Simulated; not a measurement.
# Ga2Hf4, r2SCAN: a self-consistent calculation at fixed positions

Program: an electronic-structure code (development build), plane waves with its own PAW datasets. The cell is a slab in vacuum. It was generated, and needn't be a real material.

## Input

Lengths are in Å, energies in eV and positions fractional. Keys for the starting density, mixing and convergence are left out.

```yaml
crystal:
  lattice:
    - [5.519244, 0.0, 0.0]
    - [-2.750279, 4.683348, 0.0]
    - [0.0, 0.0, 20.61815795]
  atoms:
    - { symbol: Ga, position: [0.006631, 0.391183, 0.46382809] }
    - { symbol: Ga, position: [0.003683, 0.936435, 0.45905057] }
    - { symbol: Hf, position: [0.86193, 0.141082, 0.58774203] }
    - { symbol: Hf, position: [0.560219, 0.491304, 0.50571883] }
    - { symbol: Hf, position: [0.168334, 0.74766, 0.58715146] }
    - { symbol: Hf, position: [0.505558, 0.871976, 0.41225797] }
kpoints:
  mp_grid: { grid: [4, 4, 1], shift: [0.5, 0.0, 0.0] }
magnetization:
  spin_polarized: false
scf:
  occupations: { method: fermi_dirac, width: 0.0923 }
  lower_state_search: "off"
hamiltonian:
  pseudopotentials: { kind: paw }
  xc: r2scan
efield:
  axis: 3
  dipole_correction: true
  amplitude: -0.136
basis:
  ecutwfc: 500
```

## Result

- Free energy: -70506.0321 eV per cell, -11751.0053 eV per atom (its zero depends on the PAW datasets)
- Energy extrapolated to zero smearing: -70505.9210 eV per cell
- Valence electrons: 130
- k-points at the start of the run: 8
- Spin: not polarised

Electrons near each atom are the smooth valence density's integral over a sphere (radii in Å: Ga 1.40, Hf 1.40). The spheres may overlap, only waves up to 11 Å⁻¹ are summed, and the values aren't ionic charges.

| Atom | Electrons |
|---|---|
| Ga 1 | 12.22 |
| Ga 2 | 12.22 |
| Hf 3 | 23.78 |
| Hf 4 | 23.79 |
| Hf 5 | 23.76 |
| Hf 6 | 23.75 |

Long-wave Fourier components of the smooth valence density, as its integral over the cell times exp(-iG·r), in electrons:

| h k l | d, Å | Re | Im |
|---|---|---|---|
| 0 0 1 | 20.618 | -117 | 8.19 |
| 0 0 2 | 10.309 | 81.1 | -12.3 |
| 0 0 3 | 6.873 | -36.2 | 10.2 |
| 0 0 4 | 5.154 | -4.23 | -2.62 |
| 1 0 0 | 4.759 | 5.04 | 5.77 |
| 1 -1 0 | 4.751 | -15.6 | 20.6 |
| 0 1 0 | 4.683 | 7.94 | 16.3 |
| 1 0 1 | 4.637 | -2.85 | 11.7 |
| 1 0 -1 | 4.637 | -5.04 | -23.6 |
| 1 -1 1 | 4.630 | 13.7 | -20.8 |
| 1 -1 -1 | 4.630 | 6.96 | -12.1 |
| 0 1 1 | 4.567 | 1.28 | -15.7 |
| 0 1 -1 | 4.567 | -8.86 | -11.0 |
| 1 0 2 | 4.321 | -0.81 | -21.8 |

This state isn't known to be the ground state.
